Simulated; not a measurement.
# Ir2Se2, r2SCAN: a self-consistent calculation at fixed positions

Program: an electronic-structure code (development build), plane waves with its own PAW datasets. The cell is a known structure type with other elements put in, at an estimated volume. It was generated, and needn't be a real material.

## Input

Lengths are in Å, energies in eV and positions fractional. Keys for the starting density, mixing and convergence are left out.

```yaml
crystal:
  lattice:
    - [2.70677057, 2.57572178, 0.0]
    - [2.70677057, -2.57572178, 0.0]
    - [0.87957079, 0.0, -10.04952482]
  atoms:
    - { symbol: Ir, position: [0.8018, 0.8018, 0.3518] }
    - { symbol: Ir, position: [0.1982, 0.1982, 0.6482] }
    - { symbol: Se, position: [0.7311, 0.7311, 0.5971] }
    - { symbol: Se, position: [0.2689, 0.2689, 0.4029] }
kpoints:
  mp_grid: { grid: [5, 5, 2], shift: [0.5, 0.5, 0.0] }
magnetization:
  spin_polarized: false
scf:
  occupations: { method: fermi_dirac }
  lower_state_search: "off"
hamiltonian:
  pseudopotentials: { kind: paw }
  xc: r2scan
basis:
  ecutwfc: 500
```

## Result

- Free energy: -34850.3106 eV per cell, -8712.5777 eV per atom (its zero depends on the PAW datasets)
- Energy extrapolated to zero smearing: -34850.2569 eV per cell
- Valence electrons: 66
- k-points at the start of the run: 18
- Spin: not polarised

Electrons near each atom are the smooth valence density's integral over a sphere (radii in Å: Ir 1.40, Se 1.40). The spheres may overlap, only waves up to 11 Å⁻¹ are summed, and the values aren't ionic charges.

| Atom | Electrons |
|---|---|
| Ir 1 | 15.81 |
| Ir 2 | 15.81 |
| Se 3 | 15.10 |
| Se 4 | 15.10 |

Long-wave Fourier components of the smooth valence density, as its integral over the cell times exp(-iG·r), in electrons:

| h k l | d, Å | Re | Im |
|---|---|---|---|
| 0 0 1 | 10.050 | -44.4 | 0.00 |
| 0 0 2 | 5.025 | 1.48 | 0.00 |
| 0 1 0 | 3.725 | 4.68 | 0.00 |
| 1 0 0 | 3.725 | 4.68 | 0.00 |
| 0 1 1 | 3.563 | 1.71 | 0.00 |
| 1 0 1 | 3.563 | 1.71 | 0.00 |
| 0 1 -1 | 3.426 | -5.65 | 0.00 |
| 1 0 -1 | 3.426 | -5.65 | 0.00 |
| 0 0 3 | 3.350 | 26.7 | 0.00 |
| 0 1 2 | 3.083 | -0.87 | 0.00 |
| 1 0 2 | 3.083 | -0.87 | 0.00 |
| 0 1 -2 | 2.910 | -4.66 | 0.00 |
| 1 0 -2 | 2.910 | -4.66 | 0.00 |
| 1 1 0 | 2.696 | -33.6 | 0.00 |

This state isn't known to be the ground state.
